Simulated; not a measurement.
# Mo4As8, PBE: a self-consistent calculation at fixed positions

Program: an electronic-structure code (development build), plane waves with its own PAW datasets. The cell is a known structure type with other elements put in, then strained and with its atoms displaced. It was generated, and needn't be a real material.

## Input

Lengths are in Å, energies in eV and positions fractional. Keys for the starting density, mixing and convergence are left out.

```yaml
crystal:
  lattice:
    - [6.056039, 0.034503, 0.012031]
    - [0.034503, 6.039748, 0.041817]
    - [0.012031, 0.041817, 5.858507]
  atoms:
    - { symbol: Mo, position: [0.005349, 0.999041, 0.999173] }
    - { symbol: Mo, position: [0.49124, 0.002951, 0.50172] }
    - { symbol: Mo, position: [0.507674, 0.505995, 0.003627] }
    - { symbol: Mo, position: [0.001927, 0.496824, 0.499977] }
    - { symbol: As, position: [0.390797, 0.394374, 0.38093] }
    - { symbol: As, position: [0.101358, 0.611944, 0.879026] }
    - { symbol: As, position: [0.881768, 0.107844, 0.610532] }
    - { symbol: As, position: [0.619932, 0.89149, 0.12201] }
    - { symbol: As, position: [0.617898, 0.622196, 0.618748] }
    - { symbol: As, position: [0.890485, 0.382894, 0.10933] }
    - { symbol: As, position: [0.114096, 0.883054, 0.384557] }
    - { symbol: As, position: [0.383999, 0.110677, 0.88297] }
kpoints:
  mp_grid: { grid: [3, 3, 3], shift: [0.0, 0.0, 0.5] }
magnetization:
  spin_polarized: false
scf:
  occupations: { method: fermi_dirac }
  lower_state_search: "off"
hamiltonian:
  pseudopotentials: { kind: paw }
  xc: pbe
basis:
  ecutwfc: 420
```

## Result

- Free energy: -58666.7922 eV per cell, -4888.8993 eV per atom (its zero depends on the PAW datasets)
- Energy extrapolated to zero smearing: -58666.4841 eV per cell
- Valence electrons: 176
- k-points at the start of the run: 14
- Spin: not polarised

Electrons near each atom are the smooth valence density's integral over a sphere (radii in Å: Mo 1.40, As 1.40). The spheres may overlap, only waves up to 11 Å⁻¹ are summed, and the values aren't ionic charges.

| Atom | Electrons |
|---|---|
| Mo 1 | 12.94 |
| Mo 2 | 12.94 |
| Mo 3 | 12.86 |
| Mo 4 | 12.90 |
| As 5 | 14.39 |
| As 6 | 14.42 |
| As 7 | 14.37 |
| As 8 | 14.38 |
| As 9 | 14.38 |
| As 10 | 14.44 |
| As 11 | 14.43 |
| As 12 | 14.39 |

Long-wave Fourier components of the smooth valence density, as its integral over the cell times exp(-iG·r), in electrons:

| h k l | d, Å | Re | Im |
|---|---|---|---|
| 1 0 0 | 6.056 | 1.10 | 0.99 |
| 0 1 0 | 6.039 | 0.75 | 1.23 |
| 0 0 1 | 5.858 | -0.33 | 0.01 |
| 1 1 0 | 4.301 | -1.16 | -0.59 |
| 1 -1 0 | 4.252 | -0.10 | -0.59 |
| 0 1 1 | 4.235 | -1.11 | -0.89 |
| 1 0 1 | 4.219 | 0.71 | 1.80 |
| 1 0 -1 | 4.202 | 1.25 | -0.15 |
| 0 1 -1 | 4.176 | 0.05 | -1.08 |
| 1 1 1 | 3.488 | -1.55 | -3.70 |
| 1 -1 -1 | 3.453 | -3.03 | -0.28 |
| 1 1 -1 | 3.446 | -3.48 | 0.69 |
| 1 -1 1 | 3.429 | -0.18 | -1.74 |
| 2 0 0 | 3.028 | 42.9 | -0.53 |

This state isn't known to be the ground state.
